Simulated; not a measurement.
# Ca2Pt2, PBE: a self-consistent calculation at fixed positions

Program: an electronic-structure code (development build), plane waves with its own PAW datasets. The cell is a known structure type with other elements put in, then strained and with its atoms displaced. It was generated, and needn't be a real material.

## Input

Lengths are in Å, energies in eV and positions fractional. Keys for the starting density, mixing and convergence are left out.

```yaml
crystal:
  lattice:
    - [3.849503, 0.008376, -0.004317]
    - [1.912927, -5.428881, 0.007404]
    - [0.004951, 0.007769, -4.452778]
  atoms:
    - { symbol: Ca, position: [0.160571, 0.716182, 0.727411] }
    - { symbol: Ca, position: [0.826694, 0.30494, 0.277426] }
    - { symbol: Pt, position: [0.418761, 0.181701, 0.730127] }
    - { symbol: Pt, position: [0.641043, 0.842034, 0.307109] }
kpoints:
  mp_grid: { grid: [5, 4, 4], shift: [0.0, 0.0, 0.5] }
magnetization:
  spin_polarized: false
scf:
  occupations: { method: fermi_dirac }
  lower_state_search: "off"
hamiltonian:
  pseudopotentials: { kind: paw }
  xc: pbe
basis:
  ecutwfc: 420
```

## Result

- Free energy: -28682.6268 eV per cell, -7170.6567 eV per atom (its zero depends on the PAW datasets)
- Energy extrapolated to zero smearing: -28682.6046 eV per cell
- Valence electrons: 56
- k-points at the start of the run: 40
- Spin: not polarised

Electrons near each atom are the smooth valence density's integral over a sphere (radii in Å: Ca 1.40, Pt 1.40). The spheres may overlap, only waves up to 11 Å⁻¹ are summed, and the values aren't ionic charges.

| Atom | Electrons |
|---|---|
| Ca 1 | 8.59 |
| Ca 2 | 8.55 |
| Pt 3 | 16.98 |
| Pt 4 | 17.00 |

Long-wave Fourier components of the smooth valence density, as its integral over the cell times exp(-iG·r), in electrons:

| h k l | d, Å | Re | Im |
|---|---|---|---|
| 0 1 0 | 5.433 | 10.3 | -0.81 |
| 0 0 1 | 4.453 | -9.14 | 0.85 |
| 1 0 0 | 3.634 | -12.6 | 3.91 |
| 1 1 0 | 3.623 | -13.8 | 5.94 |
| 0 1 -1 | 3.450 | -11.3 | -1.65 |
| 0 1 1 | 3.438 | 6.39 | -2.52 |
| 1 0 1 | 2.820 | 24.1 | -4.80 |
| 1 1 1 | 2.812 | -11.1 | 1.33 |
| 1 0 -1 | 2.811 | -18.9 | 0.08 |
| 1 1 -1 | 2.809 | 18.0 | -1.81 |
| 0 2 0 | 2.716 | -19.2 | 2.75 |
| 1 -1 0 | 2.644 | -5.96 | -1.47 |
| 1 2 0 | 2.632 | -11.1 | 1.62 |
| 0 2 -1 | 2.323 | -14.4 | 0.74 |

This state isn't known to be the ground state.
